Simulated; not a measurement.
# S2Y, revPBE: a self-consistent calculation at fixed positions

Program: an electronic-structure code (development build), plane waves with its own PAW datasets. The cell is a known structure type with other elements put in, at an estimated volume. It was generated, and needn't be a real material.

## Input

Lengths are in Å, energies in eV and positions fractional. Keys for the starting density, mixing and convergence are left out.

```yaml
crystal:
  lattice:
    - [3.974939, 0.0, 0.0]
    - [-1.98747, 3.442399, 0.0]
    - [0.0, 0.0, 4.619459]
  atoms:
    - { symbol: S, position: [0.3333, 0.6667, 0.5] }
    - { symbol: S, position: [0.6666, 0.3333, 0.5] }
    - { symbol: "Y", position: [0.0, 0.0, 0.0] }
kpoints:
  mp_grid: { grid: [5, 5, 4], shift: [0.0, 0.0, 0.0] }
magnetization:
  spin_polarized: false
scf:
  occupations: { method: gaussian, width: 0.0809 }
  lower_state_search: "off"
hamiltonian:
  pseudopotentials: { kind: paw }
  xc: revpbe
basis:
  ecutwfc: 420
```

## Result

- Free energy: -5662.6648 eV per cell, -1887.5549 eV per atom (its zero depends on the PAW datasets)
- Energy extrapolated to zero smearing: -5662.6615 eV per cell
- Valence electrons: 23
- k-points at the start of the run: 27
- Spin: not polarised

Electrons near each atom are the smooth valence density's integral over a sphere (radii in Å: S 1.32, Y 1.40). The spheres may overlap, only waves up to 11 Å⁻¹ are summed, and the values aren't ionic charges.

| Atom | Electrons |
|---|---|
| S 1 | 5.49 |
| S 2 | 5.49 |
| Y 3 | 8.66 |

Long-wave Fourier components of the smooth valence density, as its integral over the cell times exp(-iG·r), in electrons:

| h k l | d, Å | Re | Im |
|---|---|---|---|
| 0 0 1 | 4.620 | -0.91 | 0.00 |
| 0 1 0 | 3.442 | 2.74 | 0.00 |
| 1 -1 0 | 3.442 | 2.74 | 0.00 |
| 1 0 0 | 3.442 | 2.74 | 0.00 |
| 0 1 1 | 2.760 | 6.85 | 0.00 |
| 0 1 -1 | 2.760 | 6.85 | 0.00 |
| 1 -1 1 | 2.760 | 6.86 | 0.00 |
| 1 -1 -1 | 2.760 | 6.86 | 0.00 |
| 1 0 1 | 2.760 | 6.86 | 0.00 |
| 1 0 -1 | 2.760 | 6.86 | 0.00 |
| 0 0 2 | 2.310 | 6.41 | 0.00 |
| 1 -2 0 | 1.988 | 4.48 | 0.00 |
| 1 1 0 | 1.988 | 4.48 | 0.00 |
| 2 -1 0 | 1.988 | 4.48 | 0.00 |

This state isn't known to be the ground state.
